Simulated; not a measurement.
# O6La2Na, a composed functional: a self-consistent calculation at fixed positions

Program: an electronic-structure code (development build), plane waves with its own PAW datasets. The cell is a known structure type with other elements put in, at an estimated volume. It was generated, and needn't be a real material.

## Input

Lengths are in Å, energies in eV and positions fractional. Keys for the starting density, mixing and convergence are left out.

```yaml
crystal:
  lattice:
    - [0.0, 4.204766, 0.0]
    - [4.204766, 0.0, 0.0]
    - [2.102383, 2.102383, -8.22135]
  atoms:
    - { symbol: O, position: [0.31, 0.31, 0.88] }
    - { symbol: O, position: [0.69, 0.19, 0.12] }
    - { symbol: O, position: [0.81, 0.81, 0.88] }
    - { symbol: O, position: [0.19, 0.69, 0.12] }
    - { symbol: O, position: [0.75, 0.25, 0.5] }
    - { symbol: O, position: [0.25, 0.75, 0.5] }
    - { symbol: La, position: [0.174, 0.174, 0.652] }
    - { symbol: La, position: [0.826, 0.826, 0.348] }
    - { symbol: Na, position: [0.5, 0.5, 0.0] }
kpoints:
  mp_grid: { grid: [5, 5, 3], shift: [0.0, 0.0, 0.5] }
magnetization:
  spin_polarized: false
scf:
  occupations: { method: fermi_dirac }
  lower_state_search: "off"
hamiltonian:
  pseudopotentials: { kind: paw }
  xc:
    exchange: { pbe: { weight: 1.0, kappa: 0.821, mu: 0.1705 } }
    correlation: pbesol
basis:
  ecutwfc: 420
```

## Result

- Free energy: -17287.5849 eV per cell, -1920.8428 eV per atom (its zero depends on the PAW datasets)
- Energy extrapolated to zero smearing: -17287.2915 eV per cell
- Valence electrons: 67
- k-points at the start of the run: 24
- Spin: not polarised

Electrons near each atom are the smooth valence density's integral over a sphere (radii in Å: O 0.95, La 1.40, Na 1.40). The spheres may overlap, only waves up to 11 Å⁻¹ are summed, and the values aren't ionic charges.

| Atom | Electrons |
|---|---|
| O 1 | 5.36 |
| O 2 | 5.36 |
| O 3 | 5.36 |
| O 4 | 5.36 |
| O 5 | 5.62 |
| O 6 | 5.62 |
| La 7 | 8.26 |
| La 8 | 8.26 |
| Na 9 | 10.79 |

Long-wave Fourier components of the smooth valence density, as its integral over the cell times exp(-iG·r), in electrons:

| h k l | d, Å | Re | Im |
|---|---|---|---|
| 0 0 1 | 8.221 | 3.06 | 0.00 |
| 0 0 2 | 4.111 | 15.4 | 0.00 |
| 0 1 0 | 4.074 | -1.84 | 0.00 |
| 0 1 1 | 4.074 | -1.84 | 0.00 |
| 1 0 0 | 4.074 | -1.84 | 0.00 |
| 1 0 1 | 4.074 | -1.84 | 0.00 |
| 0 1 2 | 3.336 | -16.5 | 0.00 |
| 0 1 -1 | 3.336 | -16.5 | 0.00 |
| 1 0 2 | 3.336 | -16.5 | 0.00 |
| 1 0 -1 | 3.336 | -16.5 | 0.00 |
| 1 1 1 | 2.973 | 5.68 | 0.00 |
| 1 -1 0 | 2.973 | 5.68 | 0.00 |
| 1 1 0 | 2.796 | 11.0 | 11.6 |
| 1 1 2 | 2.796 | 11.0 | -11.6 |

This state isn't known to be the ground state.
